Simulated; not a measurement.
# HgAs3Zn4, r2SCAN: a self-consistent calculation at fixed positions

Program: an electronic-structure code (development build), plane waves with its own PAW datasets. The cell is a crystal's, with a point defect. It was generated, and needn't be a real material.

## Input

Lengths are in Å, energies in eV and positions fractional. Keys for the starting density, mixing and convergence are left out.

```yaml
crystal:
  lattice:
    - [4.115007, 0.050268, -0.101821]
    - [0.050268, 3.978439, 0.02316]
    - [-0.257526, 0.058576, 10.138027]
  atoms:
    - { symbol: Hg, position: [0.970425, 0.124351, 0.498124] }
    - { symbol: As, position: [0.586651, 0.469316, 0.266489] }
    - { symbol: Zn, position: [0.493469, 0.519067, 0.705126] }
    - { symbol: As, position: [0.980787, 0.938137, 0.988157] }
    - { symbol: Zn, position: [0.940942, 0.533823, 0.121495] }
    - { symbol: Zn, position: [0.506683, 0.971432, 0.159362] }
    - { symbol: Zn, position: [0.042015, 0.505144, 0.843003] }
    - { symbol: As, position: [0.454326, 0.067867, 0.879232] }
kpoints:
  mp_grid: { grid: [5, 5, 2], shift: [0.5, 0.5, 0.5] }
magnetization:
  spin_polarized: false
scf:
  occupations: { method: cold, width: 0.0183 }
  lower_state_search: "off"
hamiltonian:
  pseudopotentials: { kind: paw }
  xc: r2scan
basis:
  ecutwfc: 500
```

## Result

- Free energy: -41720.3047 eV per cell, -5215.0381 eV per atom (its zero depends on the PAW datasets)
- Energy extrapolated to zero smearing: -41720.3046 eV per cell
- Valence electrons: 113
- k-points at the start of the run: 25
- Spin: not polarised

Electrons near each atom are the smooth valence density's integral over a sphere (radii in Å: Hg 1.40, As 1.40, Zn 1.40). The spheres may overlap, only waves up to 11 Å⁻¹ are summed, and the values aren't ionic charges.

| Atom | Electrons |
|---|---|
| Hg 1 | 18.49 |
| As 2 | 14.42 |
| Zn 3 | 11.12 |
| As 4 | 14.76 |
| Zn 5 | 11.91 |
| Zn 6 | 11.61 |
| Zn 7 | 11.58 |
| As 8 | 14.33 |

Long-wave Fourier components of the smooth valence density, as its integral over the cell times exp(-iG·r), in electrons:

| h k l | d, Å | Re | Im |
|---|---|---|---|
| 0 0 1 | 10.128 | 21.8 | -0.58 |
| 0 0 2 | 5.064 | 0.76 | 1.95 |
| 1 0 0 | 4.110 | 4.34 | 8.09 |
| 0 1 0 | 3.977 | 1.55 | -8.08 |
| 1 0 -1 | 3.877 | -14.7 | -6.33 |
| 1 0 1 | 3.743 | 11.9 | 0.53 |
| 0 1 1 | 3.718 | 6.56 | 14.4 |
| 0 1 -1 | 3.686 | 2.44 | 12.7 |
| 0 0 3 | 3.376 | -23.8 | 8.10 |
| 1 0 -2 | 3.273 | 33.0 | -2.74 |
| 0 1 2 | 3.147 | 43.8 | 1.15 |
| 1 0 2 | 3.115 | 45.9 | 1.41 |
| 0 1 -2 | 3.109 | 28.0 | -11.3 |
| 1 1 0 | 2.895 | 2.16 | -4.72 |

This state isn't known to be the ground state.
